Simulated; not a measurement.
# PdPb3N, a composed functional: a self-consistent calculation at fixed positions

Program: an electronic-structure code (development build), plane waves with its own PAW datasets. The cell is a known structure type with other elements put in, at an estimated volume. It was generated, and needn't be a real material.

## Input

Lengths are in Å, energies in eV and positions fractional. Keys for the starting density, mixing and convergence are left out.

```yaml
crystal:
  lattice:
    - [4.84877187, 0.0, 0.0]
    - [0.0, 4.84877187, 0.0]
    - [0.0, 0.0, 4.84877187]
  atoms:
    - { symbol: Pd, position: [0.0, 0.0, 0.0], spin: 1.0 }
    - { symbol: Pb, position: [0.0, 0.5, 0.5] }
    - { symbol: Pb, position: [0.5, 0.0, 0.5] }
    - { symbol: Pb, position: [0.5, 0.5, 0.0] }
    - { symbol: "N", position: [0.5, 0.5, 0.5] }
kpoints:
  mp_grid: { grid: [4, 4, 4], shift: [0, 0, 0] }
magnetization:
  spin_polarized: true
scf:
  occupations: { method: fermi_dirac }
hamiltonian:
  pseudopotentials: { kind: paw }
  xc:
    exchange: pbe
    correlation: pbe
    exx: { coeff: 0.14, omega: 0.236 }
basis:
  ecutwfc: 420
```

## Result

- Free energy: -43080.5918 eV per cell, -8616.1184 eV per atom (its zero depends on the PAW datasets)
- Energy extrapolated to zero smearing: -43080.5667 eV per cell
- Valence electrons: 65
- k-points at the start of the run: 10
- Spin: collinear
- Total spin moment of the cell: about 0.5 μB

Electrons near each atom are the smooth valence density's integral over a sphere (radii in Å: Pd 1.40, Pb 1.40, N 1.02). The spheres may overlap, only waves up to 11 Å⁻¹ are summed, and the values aren't ionic charges. The spin moments are the program's own, from other spheres that don't overlap.

| Atom | Electrons | Spin moment, μB |
|---|---|---|
| Pd 1 | 17.04 | 0.00 |
| Pb 2 | 11.96 | 0.01 |
| Pb 3 | 11.96 | 0.01 |
| Pb 4 | 11.96 | 0.01 |
| N 5 | 4.73 | 0.45 |

Long-wave Fourier components of the smooth valence density, as its integral over the cell times exp(-iG·r), in electrons:

| h k l | d, Å | Re | Im |
|---|---|---|---|
| 0 0 1 | 4.849 | 0.17 | 0.00 |
| 0 1 0 | 4.849 | 0.17 | 0.00 |
| 1 0 0 | 4.849 | 0.17 | 0.00 |
| 0 1 1 | 3.429 | 8.19 | 0.00 |
| 0 1 -1 | 3.429 | 8.19 | 0.00 |
| 1 0 1 | 3.429 | 8.19 | 0.00 |
| 1 0 -1 | 3.429 | 8.19 | 0.00 |
| 1 1 0 | 3.429 | 8.19 | 0.00 |
| 1 -1 0 | 3.429 | 8.19 | 0.00 |
| 1 1 1 | 2.799 | 28.5 | 0.00 |
| 1 1 -1 | 2.799 | 28.5 | 0.00 |
| 1 -1 1 | 2.799 | 28.5 | 0.00 |
| 1 -1 -1 | 2.799 | 28.5 | 0.00 |
| 0 0 2 | 2.424 | 29.7 | 0.00 |

This state isn't known to be the ground state.
